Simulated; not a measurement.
# I2As4O2, r2SCAN: a self-consistent calculation at fixed positions

Program: an electronic-structure code (development build), plane waves with its own PAW datasets. The cell is a known structure type with other elements put in, then strained and with its atoms displaced. It was generated, and needn't be a real material.

## Input

Lengths are in Å, energies in eV and positions fractional. Keys for the starting density, mixing and convergence are left out.

```yaml
crystal:
  lattice:
    - [4.320646, -0.036707, 0.065457]
    - [-0.036707, 4.280591, -0.058127]
    - [0.146346, -0.129958, 9.535395]
  atoms:
    - { symbol: I, position: [0.243959, 0.267021, 0.134867] }
    - { symbol: I, position: [0.754613, 0.752704, 0.867668] }
    - { symbol: As, position: [0.748993, 0.27287, 0.495694] }
    - { symbol: As, position: [0.255216, 0.752443, 0.49936] }
    - { symbol: As, position: [0.258232, 0.241458, 0.675233] }
    - { symbol: As, position: [0.760955, 0.770643, 0.344848] }
    - { symbol: O, position: [0.736122, 0.239566, 0.9984] }
    - { symbol: O, position: [0.225816, 0.769579, 0.998052] }
kpoints:
  mp_grid: { grid: [4, 4, 2], shift: [0.0, 0.0, 0.0] }
magnetization:
  spin_polarized: false
scf:
  occupations: { method: fermi_dirac, width: 0.0154 }
  lower_state_search: "off"
hamiltonian:
  pseudopotentials: { kind: paw }
  xc: r2scan
basis:
  ecutwfc: 500
```

## Result

- Free energy: -35640.3892 eV per cell, -4455.0486 eV per atom (its zero depends on the PAW datasets)
- Energy extrapolated to zero smearing: -35640.3859 eV per cell
- Valence electrons: 106
- k-points at the start of the run: 20
- Spin: not polarised

Electrons near each atom are the smooth valence density's integral over a sphere (radii in Å: I 1.40, As 1.40, O 0.95). The spheres may overlap, only waves up to 11 Å⁻¹ are summed, and the values aren't ionic charges.

| Atom | Electrons |
|---|---|
| I 1 | 14.80 |
| I 2 | 14.79 |
| As 3 | 13.95 |
| As 4 | 13.94 |
| As 5 | 13.73 |
| As 6 | 13.91 |
| O 7 | 5.39 |
| O 8 | 5.39 |

Long-wave Fourier components of the smooth valence density, as its integral over the cell times exp(-iG·r), in electrons:

| h k l | d, Å | Re | Im |
|---|---|---|---|
| 0 0 1 | 9.530 | -9.95 | 0.41 |
| 0 0 2 | 4.765 | 20.7 | 2.54 |
| 1 0 0 | 4.319 | 0.92 | 0.03 |
| 0 1 0 | 4.279 | 0.50 | 0.07 |
| 1 0 1 | 3.979 | 3.19 | -2.35 |
| 0 1 -1 | 3.943 | -0.91 | -1.68 |
| 1 0 -1 | 3.890 | -0.94 | 0.16 |
| 0 1 1 | 3.865 | 2.09 | -0.69 |
| 1 0 2 | 3.249 | -39.9 | 3.63 |
| 0 1 -2 | 3.227 | 37.4 | 0.69 |
| 0 0 3 | 3.176 | -8.26 | -4.13 |
| 1 0 -2 | 3.153 | 38.8 | 1.66 |
| 0 1 2 | 3.142 | -39.1 | 4.69 |
| 1 -1 0 | 3.065 | 11.5 | -1.75 |

This state isn't known to be the ground state.
